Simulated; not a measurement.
# Pd6La2, PBE: a self-consistent calculation at fixed positions

Program: an electronic-structure code (development build), plane waves with its own PAW datasets. The cell is disordered. It was generated, and needn't be a real material.

## Input

Lengths are in Å, energies in eV and positions fractional. Keys for the starting density, mixing and convergence are left out.

```yaml
crystal:
  lattice:
    - [4.951124, -0.183359, 0.620625]
    - [-0.265413, 6.306393, -0.329418]
    - [0.182906, 0.341112, 5.06417]
  atoms:
    - { symbol: Pd, position: [0.69305, 0.667441, 0.735043] }
    - { symbol: Pd, position: [0.13265, 0.714789, 0.42283] }
    - { symbol: Pd, position: [0.689938, 0.382437, 0.401814] }
    - { symbol: Pd, position: [0.764615, 0.310367, 0.915283] }
    - { symbol: Pd, position: [0.171888, 0.747188, 0.917855] }
    - { symbol: Pd, position: [0.237247, 0.407106, 0.682564] }
    - { symbol: La, position: [0.218782, 0.202951, 0.188306] }
    - { symbol: La, position: [0.679362, 0.875997, 0.230907] }
kpoints:
  mp_grid: { grid: [4, 3, 4], shift: [0.5, 0.0, 0.5] }
magnetization:
  spin_polarized: false
scf:
  occupations: { method: fermi_dirac }
  lower_state_search: "off"
hamiltonian:
  pseudopotentials: { kind: paw }
  xc: pbe
basis:
  ecutwfc: 420
```

## Result

- Free energy: -54338.4166 eV per cell, -6792.3021 eV per atom (its zero depends on the PAW datasets)
- Energy extrapolated to zero smearing: -54338.3559 eV per cell
- Valence electrons: 130
- k-points at the start of the run: 24
- Spin: not polarised

Electrons near each atom are the smooth valence density's integral over a sphere (radii in Å: Pd 1.40, La 1.40). The spheres may overlap, only waves up to 11 Å⁻¹ are summed, and the values aren't ionic charges.

| Atom | Electrons |
|---|---|
| Pd 1 | 17.58 |
| Pd 2 | 17.60 |
| Pd 3 | 17.54 |
| Pd 4 | 17.52 |
| Pd 5 | 17.48 |
| Pd 6 | 17.63 |
| La 7 | 8.40 |
| La 8 | 8.41 |

Long-wave Fourier components of the smooth valence density, as its integral over the cell times exp(-iG·r), in electrons:

| h k l | d, Å | Re | Im |
|---|---|---|---|
| 0 1 0 | 6.295 | -34.8 | 9.05 |
| 0 0 1 | 5.014 | -3.53 | 14.4 |
| 1 0 0 | 4.912 | 7.36 | 3.12 |
| 1 -1 0 | 4.049 | -14.5 | -15.3 |
| 0 1 1 | 3.975 | 7.46 | -21.5 |
| 0 1 -1 | 3.871 | 18.2 | 15.2 |
| 1 0 1 | 3.826 | 4.11 | 2.82 |
| 1 1 0 | 3.717 | 16.8 | 5.11 |
| 1 -1 1 | 3.341 | -17.8 | 11.1 |
| 1 0 -1 | 3.259 | 1.37 | 2.77 |
| 1 1 1 | 3.202 | 6.99 | -13.6 |
| 0 2 0 | 3.148 | -35.7 | 17.5 |
| 1 -1 -1 | 2.989 | 0.70 | -5.20 |
| 1 1 -1 | 2.808 | 3.59 | -0.88 |

This state isn't known to be the ground state.
